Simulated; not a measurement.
# Sc2MnCl6, a composed functional: a self-consistent calculation at fixed positions

Program: an electronic-structure code (development build), plane waves with its own PAW datasets. The cell is a known structure type with other elements put in, at an estimated volume. It was generated, and needn't be a real material.

## Input

Lengths are in Å, energies in eV and positions fractional. Keys for the starting density, mixing and convergence are left out.

```yaml
crystal:
  lattice:
    - [0.0, 3.84996991, 3.84996991]
    - [3.84996991, 0.0, 3.84996991]
    - [3.84996991, 3.84996991, 0.0]
  atoms:
    - { symbol: Sc, position: [0.25, 0.25, 0.25] }
    - { symbol: Sc, position: [0.75, 0.75, 0.75] }
    - { symbol: Mn, position: [0.0, 0.0, 0.0] }
    - { symbol: Cl, position: [0.7621, 0.2379, 0.2379] }
    - { symbol: Cl, position: [0.2379, 0.7621, 0.2379] }
    - { symbol: Cl, position: [0.2379, 0.7621, 0.7621] }
    - { symbol: Cl, position: [0.7621, 0.2379, 0.7621] }
    - { symbol: Cl, position: [0.2379, 0.2379, 0.7621] }
    - { symbol: Cl, position: [0.7621, 0.7621, 0.2379] }
kpoints:
  mp_grid: { grid: [4, 4, 4], shift: [0.0, 0.0, 0.0] }
magnetization:
  spin_polarized: false
scf:
  occupations: { method: fermi_dirac }
  lower_state_search: "off"
hamiltonian:
  pseudopotentials: { kind: paw }
  xc: { exchange: r2scan, correlation: pbesol }
basis:
  ecutwfc: 500
```

## Result

- Free energy: -14710.6328 eV per cell, -1634.5148 eV per atom (its zero depends on the PAW datasets)
- Energy extrapolated to zero smearing: -14710.5781 eV per cell
- Valence electrons: 79
- k-points at the start of the run: 8
- Spin: not polarised

Electrons near each atom are the smooth valence density's integral over a sphere (radii in Å: Sc 1.40, Mn 1.40, Cl 1.28). The spheres may overlap, only waves up to 11 Å⁻¹ are summed, and the values aren't ionic charges.

| Atom | Electrons |
|---|---|
| Sc 1 | 9.56 |
| Sc 2 | 9.56 |
| Mn 3 | 19.99 |
| Cl 4 | 7.10 |
| Cl 5 | 7.10 |
| Cl 6 | 7.10 |
| Cl 7 | 7.10 |
| Cl 8 | 7.10 |
| Cl 9 | 7.10 |

Long-wave Fourier components of the smooth valence density, as its integral over the cell times exp(-iG·r), in electrons:

| h k l | d, Å | Re | Im |
|---|---|---|---|
| 0 0 1 | 4.446 | 14.9 | 0.00 |
| 0 1 0 | 4.446 | 14.9 | 0.00 |
| 1 0 0 | 4.446 | 14.9 | 0.00 |
| 1 1 1 | 4.446 | 14.9 | 0.00 |
| 0 1 1 | 3.850 | 6.35 | 0.00 |
| 1 0 1 | 3.850 | 6.35 | 0.00 |
| 1 1 0 | 3.850 | 6.35 | 0.00 |
| 0 1 -1 | 2.722 | 15.5 | 0.00 |
| 1 0 -1 | 2.722 | 15.5 | 0.00 |
| 1 1 2 | 2.722 | 15.5 | 0.00 |
| 1 2 1 | 2.722 | 15.5 | 0.00 |
| 1 -1 0 | 2.722 | 15.5 | 0.00 |
| 2 1 1 | 2.722 | 15.5 | 0.00 |
| 0 1 2 | 2.322 | 8.63 | 0.00 |

This state isn't known to be the ground state.
